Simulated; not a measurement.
# Mn2TaN3, r2SCAN: a self-consistent calculation at fixed positions

Program: an electronic-structure code (development build), plane waves with its own PAW datasets. The cell is a known structure type with other elements put in, then strained and with its atoms displaced. It was generated, and needn't be a real material.

## Input

Lengths are in Å, energies in eV and positions fractional. Keys for the starting density, mixing and convergence are left out.

```yaml
crystal:
  lattice:
    - [2.664391, 4.746309, 0.101948]
    - [-2.649495, 4.737709, 0.070556]
    - [0.021109, 0.066971, 3.584309]
  atoms:
    - { symbol: Mn, position: [0.301788, 0.351135, 0.539218] }
    - { symbol: Mn, position: [0.671347, 0.660198, 0.500168] }
    - { symbol: Ta, position: [0.023538, 0.977831, 0.005496] }
    - { symbol: "N", position: [0.467812, 0.474085, 0.058345] }
    - { symbol: "N", position: [0.419034, 0.979938, 0.879582] }
    - { symbol: "N", position: [0.950156, 0.627406, 0.954265] }
kpoints:
  mp_grid: { grid: [4, 4, 5], shift: [0.5, 0.0, 0.0] }
magnetization:
  spin_polarized: false
scf:
  occupations: { method: cold, width: 0.1427 }
  lower_state_search: "off"
hamiltonian:
  pseudopotentials: { kind: paw }
  xc: r2scan
basis:
  ecutwfc: 500
```

## Result

- Free energy: -18898.2067 eV per cell, -3149.7011 eV per atom (its zero depends on the PAW datasets)
- Energy extrapolated to zero smearing: -18898.2056 eV per cell
- Valence electrons: 58
- k-points at the start of the run: 40
- Spin: not polarised

Electrons near each atom are the smooth valence density's integral over a sphere (radii in Å: Mn 1.40, Ta 1.40, N 1.02). The spheres may overlap, only waves up to 11 Å⁻¹ are summed, and the values aren't ionic charges.

| Atom | Electrons |
|---|---|
| Mn 1 | 14.12 |
| Mn 2 | 14.07 |
| Ta 3 | 10.73 |
| N 4 | 4.53 |
| N 5 | 4.66 |
| N 6 | 4.64 |

Long-wave Fourier components of the smooth valence density, as its integral over the cell times exp(-iG·r), in electrons:

| h k l | d, Å | Re | Im |
|---|---|---|---|
| 1 1 0 | 4.740 | -7.29 | 0.27 |
| 1 0 0 | 4.641 | -4.62 | -3.88 |
| 0 1 0 | 4.629 | -7.89 | 4.74 |
| 0 0 1 | 3.582 | -4.74 | 4.97 |
| 1 1 1 | 2.910 | 14.2 | -3.51 |
| 1 0 1 | 2.875 | 14.6 | -2.31 |
| 0 1 1 | 2.844 | 15.1 | 3.35 |
| 0 1 -1 | 2.822 | 13.2 | 1.22 |
| 1 1 -1 | 2.808 | 15.1 | 7.11 |
| 1 0 -1 | 2.798 | 8.60 | -0.46 |
| 2 1 0 | 2.719 | 20.2 | 3.30 |
| 1 2 0 | 2.712 | 20.9 | -5.65 |
| 1 -1 0 | 2.657 | 22.8 | -3.20 |
| 2 2 0 | 2.370 | 1.34 | 1.27 |

This state isn't known to be the ground state.
